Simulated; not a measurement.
# GaSi4S8, a composed functional: a self-consistent calculation at fixed positions

Program: an electronic-structure code (development build), plane waves with its own PAW datasets. The cell is a known structure type with other elements put in, at an estimated volume. It was generated, and needn't be a real material.

## Input

Lengths are in Å, energies in eV and positions fractional. Keys for the starting density, mixing and convergence are left out.

```yaml
crystal:
  lattice:
    - [0.0, 4.951014, 4.951014]
    - [4.951014, 0.0, 4.951014]
    - [4.951014, 4.951014, 0.0]
  atoms:
    - { symbol: Ga, position: [0.0, 0.0, 0.0] }
    - { symbol: Si, position: [0.60535, 0.60535, 0.60535] }
    - { symbol: Si, position: [0.18395, 0.60535, 0.60535] }
    - { symbol: Si, position: [0.60535, 0.60535, 0.18395] }
    - { symbol: Si, position: [0.60535, 0.18395, 0.60535] }
    - { symbol: S, position: [0.36717, 0.36717, 0.36717] }
    - { symbol: S, position: [0.89849, 0.36717, 0.36717] }
    - { symbol: S, position: [0.36717, 0.36717, 0.89849] }
    - { symbol: S, position: [0.36717, 0.89849, 0.36717] }
    - { symbol: S, position: [0.86705, 0.86705, 0.86705] }
    - { symbol: S, position: [0.39885, 0.86705, 0.86705] }
    - { symbol: S, position: [0.86705, 0.86705, 0.39885] }
    - { symbol: S, position: [0.86705, 0.39885, 0.86705] }
kpoints:
  mp_grid: { grid: [3, 3, 3], shift: [0.0, 0.0, 0.0] }
magnetization:
  spin_polarized: false
scf:
  occupations: { method: fermi_dirac }
  lower_state_search: "off"
hamiltonian:
  pseudopotentials: { kind: paw }
  xc: { exchange: { b88: 0.41, rpw86: 0.59 }, correlation: pbesol }
basis:
  ecutwfc: 420
```

## Result

- Free energy: -13714.5055 eV per cell, -1054.9620 eV per atom (its zero depends on the PAW datasets)
- Energy extrapolated to zero smearing: -13714.4531 eV per cell
- Valence electrons: 77
- k-points at the start of the run: 4
- Spin: not polarised

Electrons near each atom are the smooth valence density's integral over a sphere (radii in Å: Ga 1.40, Si 1.40, S 1.32). The spheres may overlap, only waves up to 11 Å⁻¹ are summed, and the values aren't ionic charges.

| Atom | Electrons |
|---|---|
| Ga 1 | 12.39 |
| Si 2 | 3.27 |
| Si 3 | 3.27 |
| Si 4 | 3.27 |
| Si 5 | 3.27 |
| S 6 | 5.32 |
| S 7 | 5.32 |
| S 8 | 5.32 |
| S 9 | 5.32 |
| S 10 | 5.34 |
| S 11 | 5.34 |
| S 12 | 5.34 |
| S 13 | 5.34 |

Long-wave Fourier components of the smooth valence density, as its integral over the cell times exp(-iG·r), in electrons:

| h k l | d, Å | Re | Im |
|---|---|---|---|
| 0 1 0 | 5.717 | 6.14 | 2.58 |
| 1 0 0 | 5.717 | 6.14 | 2.58 |
| 0 0 1 | 5.717 | 6.14 | 2.58 |
| 1 1 1 | 5.717 | 6.14 | -2.58 |
| 0 1 1 | 4.951 | 9.89 | 0.00 |
| 1 0 1 | 4.951 | 9.89 | 0.00 |
| 1 1 0 | 4.951 | 9.89 | 0.00 |
| 0 1 -1 | 3.501 | 10.2 | 0.00 |
| 1 0 -1 | 3.501 | 10.2 | 0.00 |
| 1 1 2 | 3.501 | 10.2 | 0.00 |
| 1 -1 0 | 3.501 | 10.2 | 0.00 |
| 1 2 1 | 3.501 | 10.2 | 0.00 |
| 2 1 1 | 3.501 | 10.2 | 0.00 |
| 0 1 2 | 2.986 | 9.96 | 1.37 |

This state isn't known to be the ground state.
